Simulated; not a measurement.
# F6Na2Ni2, r2SCAN +U: a self-consistent calculation at fixed positions

Program: an electronic-structure code (development build), plane waves with its own PAW datasets. The cell matches entry 1562977 of the Crystallography Open Database, at 0.992 times its volume per atom.

## Input

Lengths are in Å, energies in eV and positions fractional. Keys for the starting density, mixing and convergence are left out.

```yaml
crystal:
  lattice:
    - [1.50914295, 5.01606353, 0.0]
    - [1.50914295, -5.01606353, 0.0]
    - [0.0, 0.0, -7.38241428]
  atoms:
    - { symbol: F, position: [0.9251, 0.0749, 0.75], spin: 0.0 }
    - { symbol: F, position: [0.0749, 0.9251, 0.25], spin: 0.0 }
    - { symbol: F, position: [0.6245, 0.3755, 0.9431], spin: 0.0 }
    - { symbol: F, position: [0.3755, 0.6245, 0.4431], spin: 0.0 }
    - { symbol: F, position: [0.3755, 0.6245, 0.0569], spin: 0.0 }
    - { symbol: F, position: [0.6245, 0.3755, 0.5569], spin: 0.0 }
    - { symbol: Na, position: [0.2558, 0.7442, 0.75], spin: 0.0 }
    - { symbol: Na, position: [0.7442, 0.2558, 0.25], spin: 0.0 }
    - { symbol: Ni, position: [0.0, 0.0, 0.0], spin: 2.0 }
    - { symbol: Ni, position: [0.0, 0.0, 0.5], spin: -2.0 }
kpoints:
  mp_grid: { grid: [6, 6, 3], shift: [0.5, 0.5, 0.5] }
magnetization:
  spin_polarized: true
scf:
  occupations: { method: fermi_dirac }
hamiltonian:
  pseudopotentials: { kind: paw }
  xc: r2scan
  hubbard:
    projectors: all-electron-ortho-atomic
    sites: [{ species: Ni, l: d, u: 6.8, j: 0.44 }]
basis:
  ecutwfc: 500
```

## Result

- Free energy: -19533.6712 eV per cell, -1953.3671 eV per atom (its zero depends on the PAW datasets)
- Energy extrapolated to zero smearing: -19533.6712 eV per cell
- Valence electrons: 96
- k-points at the start of the run: 33
- Spin: collinear
- Total spin moment of the cell: about 0.0 μB

Electrons near each atom are the smooth valence density's integral over a sphere (radii in Å: F 0.96, Na 1.40, Ni 1.38). The spheres may overlap, only waves up to 11 Å⁻¹ are summed, and the values aren't ionic charges. The spin moments are the program's own, from other spheres that don't overlap.

| Atom | Electrons | Spin moment, μB |
|---|---|---|
| F 1 | 6.78 | 0.00 |
| F 2 | 6.78 | 0.00 |
| F 3 | 6.77 | 0.04 |
| F 4 | 6.77 | -0.04 |
| F 5 | 6.77 | 0.04 |
| F 6 | 6.77 | -0.04 |
| Na 7 | 8.33 | 0.00 |
| Na 8 | 8.33 | 0.00 |
| Ni 9 | 17.65 | 1.79 |
| Ni 10 | 17.65 | -1.79 |

Long-wave Fourier components of the smooth valence density, as its integral over the cell times exp(-iG·r), in electrons:

| h k l | d, Å | Re | Im |
|---|---|---|---|
| 1 -1 0 | 5.016 | 23.9 | 0.00 |
| 1 -1 1 | 4.149 | -2.48 | 0.00 |
| 1 -1 -1 | 4.149 | 2.48 | 0.00 |
| 0 0 2 | 3.691 | 20.7 | 0.00 |
| 1 -1 2 | 2.973 | 33.5 | 0.00 |
| 1 -1 -2 | 2.973 | 33.5 | 0.00 |
| 0 1 0 | 2.890 | 20.0 | 0.00 |
| 1 0 0 | 2.890 | 20.0 | 0.00 |
| 0 1 1 | 2.691 | -2.89 | 0.00 |
| 0 1 -1 | 2.691 | 2.89 | 0.00 |
| 1 0 1 | 2.691 | 2.89 | 0.00 |
| 1 0 -1 | 2.691 | -2.89 | 0.00 |
| 2 -2 0 | 2.508 | 13.8 | 0.00 |
| 2 -2 1 | 2.375 | -7.16 | 0.00 |

This state isn't known to be the ground state.
